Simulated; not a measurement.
# Pt5Al10, PBE: a self-consistent calculation at fixed positions

Program: an electronic-structure code (development build), plane waves with its own PAW datasets. The cell is a slab in vacuum. It was generated, and needn't be a real material.

## Input

Lengths are in Å, energies in eV and positions fractional. Keys for the starting density, mixing and convergence are left out.

```yaml
crystal:
  lattice:
    - [4.242077, 0.0, 0.0]
    - [2.239383, -3.789453, 0.0]
    - [0.0, 0.0, 25.500801]
  atoms:
    - { symbol: Pt, position: [0.193549, 0.167224, 0.061583] }
    - { symbol: Pt, position: [0.53463, 0.468302, 0.206416] }
    - { symbol: Pt, position: [0.816198, 0.867598, 0.350165] }
    - { symbol: Pt, position: [0.122338, 0.174693, 0.48159] }
    - { symbol: Pt, position: [0.456803, 0.5332, 0.621784] }
    - { symbol: Al, position: [0.499633, 0.483955, 0.102275] }
    - { symbol: Al, position: [0.899796, 0.783909, 0.238866] }
    - { symbol: Al, position: [0.119816, 0.24447, 0.378773] }
    - { symbol: Al, position: [0.57042, 0.468989, 0.517071] }
    - { symbol: Al, position: [0.866454, 0.860753, 0.658482] }
    - { symbol: Al, position: [0.805596, 0.829671, 0.030966] }
    - { symbol: Al, position: [0.162354, 0.170249, 0.16833] }
    - { symbol: Al, position: [0.490499, 0.509526, 0.307874] }
    - { symbol: Al, position: [0.873855, 0.835048, 0.450329] }
    - { symbol: Al, position: [0.166499, 0.153149, 0.589458] }
kpoints:
  mp_grid: { grid: [5, 5, 1], shift: [0.0, 0.0, 0.0] }
magnetization:
  spin_polarized: false
scf:
  occupations: { method: fermi_dirac, width: 0.1112 }
  lower_state_search: "off"
hamiltonian:
  pseudopotentials: { kind: paw }
  xc: pbe
basis:
  ecutwfc: 420
```

## Result

- Free energy: -67998.5044 eV per cell, -4533.2336 eV per atom (its zero depends on the PAW datasets)
- Energy extrapolated to zero smearing: -67998.3487 eV per cell
- Valence electrons: 120
- k-points at the start of the run: 13
- Spin: not polarised

Electrons near each atom are the smooth valence density's integral over a sphere (radii in Å: Pt 1.40, Al 1.40). The spheres may overlap, only waves up to 11 Å⁻¹ are summed, and the values aren't ionic charges.

| Atom | Electrons |
|---|---|
| Pt 1 | 17.08 |
| Pt 2 | 17.19 |
| Pt 3 | 17.14 |
| Pt 4 | 17.28 |
| Pt 5 | 17.11 |
| Al 6 | 2.04 |
| Al 7 | 2.09 |
| Al 8 | 2.16 |
| Al 9 | 2.33 |
| Al 10 | 1.99 |
| Al 11 | 2.01 |
| Al 12 | 2.07 |
| Al 13 | 2.05 |
| Al 14 | 2.25 |
| Al 15 | 2.09 |

Long-wave Fourier components of the smooth valence density, as its integral over the cell times exp(-iG·r), in electrons:

| h k l | d, Å | Re | Im |
|---|---|---|---|
| 0 0 1 | 25.501 | -25.8 | -37.2 |
| 0 0 2 | 12.750 | 12.2 | -23.9 |
| 0 0 3 | 8.500 | 6.63 | -2.61 |
| 0 0 4 | 6.375 | -8.16 | -6.27 |
| 0 0 5 | 5.100 | 8.69 | -21.6 |
| 0 0 6 | 4.250 | 12.4 | -9.59 |
| 0 1 0 | 3.789 | -4.54 | -12.7 |
| 1 1 0 | 3.751 | 8.62 | -9.08 |
| 0 1 1 | 3.748 | -1.78 | -11.9 |
| 0 1 -1 | 3.748 | 2.94 | -1.15 |
| 1 1 1 | 3.711 | -3.53 | 0.06 |
| 1 1 -1 | 3.711 | -10.5 | -8.01 |
| 1 0 0 | 3.652 | -4.72 | -9.09 |
| 0 0 7 | 3.643 | -52.2 | -33.0 |

This state isn't known to be the ground state.
